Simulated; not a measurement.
# In2Cl6Br, r2SCAN with spin-orbit coupling: a self-consistent calculation at fixed positions

Program: an electronic-structure code (development build), plane waves with its own PAW datasets. The cell is a crystal's, with a point defect. It was generated, and needn't be a real material.

## Input

Lengths are in Å, energies in eV and positions fractional. Keys for the starting density, mixing and convergence are left out.

```yaml
crystal:
  lattice:
    - [3.462814, 6.148979, -0.048844]
    - [3.442058, -6.136972, 0.039599]
    - [2.270406, 0.05123, -6.301662]
  atoms:
    - { symbol: In, position: [0.186282, 0.82726, 0.508856] }
    - { symbol: In, position: [0.833072, 0.183578, 0.484778] }
    - { symbol: Cl, position: [0.571566, 0.932794, 0.28788] }
    - { symbol: Cl, position: [0.02991, 0.3799, 0.748671] }
    - { symbol: Cl, position: [0.401609, 0.074553, 0.803352] }
    - { symbol: Cl, position: [0.927286, 0.606797, 0.271298] }
    - { symbol: Cl, position: [0.757453, 0.767332, 0.724846] }
    - { symbol: Cl, position: [0.243781, 0.254037, 0.262794] }
    - { symbol: Br, position: [0.287442, 0.586141, 0.127357] }
kpoints:
  mp_grid: { grid: [3, 3, 3], shift: [0.0, 0.5, 0.5] }
magnetization:
  noncollinear: true
  spin_orbit: true
scf:
  occupations: { method: methfessel_paxton, width: 0.0162 }
hamiltonian:
  pseudopotentials: { kind: paw_fr }
  xc: r2scan
total_charge: -2
basis:
  ecutwfc: 500
```

## Result

- Free energy: -20491.0691 eV per cell, -2276.7855 eV per atom (its zero depends on the PAW datasets)
- Energy extrapolated to zero smearing: -20491.0691 eV per cell
- Valence electrons: 77
- k-points at the start of the run: 14
- Spin: spinor wavefunctions, with every site's spin moment under 0.01 μB

Electrons near each atom are the smooth valence density's integral over a sphere (radii in Å: In 1.40, Cl 1.28, Br 1.40). The spheres may overlap, only waves up to 11 Å⁻¹ are summed, and the values aren't ionic charges.

| Atom | Electrons |
|---|---|
| In 1 | 11.35 |
| In 2 | 11.36 |
| Cl 3 | 6.32 |
| Cl 4 | 6.24 |
| Cl 5 | 6.21 |
| Cl 6 | 6.30 |
| Cl 7 | 6.23 |
| Cl 8 | 6.32 |
| Br 9 | 6.32 |

Long-wave Fourier components of the smooth valence density, as its integral over the cell times exp(-iG·r), in electrons:

| h k l | d, Å | Re | Im |
|---|---|---|---|
| 0 0 1 | 6.298 | -19.8 | -4.50 |
| 1 -1 0 | 6.142 | -15.8 | 5.06 |
| 0 1 0 | 5.745 | 6.91 | 1.97 |
| 1 0 0 | 5.736 | 9.69 | -5.18 |
| 1 0 1 | 5.091 | -15.4 | -3.67 |
| 0 1 1 | 5.047 | -9.64 | 3.76 |
| 1 -1 1 | 4.430 | 13.5 | 2.34 |
| 1 -1 -1 | 4.365 | 6.13 | -0.47 |
| 0 1 -1 | 3.733 | -10.2 | -3.14 |
| 1 0 -1 | 3.711 | -6.07 | -5.31 |
| 1 -2 0 | 3.466 | -16.0 | -2.99 |
| 2 -1 0 | 3.461 | -13.7 | 1.49 |
| 1 1 1 | 3.394 | -8.71 | 1.52 |
| 2 -1 1 | 3.316 | -5.29 | -4.56 |

A later search on this cell and these settings reached a state 5.1 meV per atom lower, so the state above isn't the ground state.
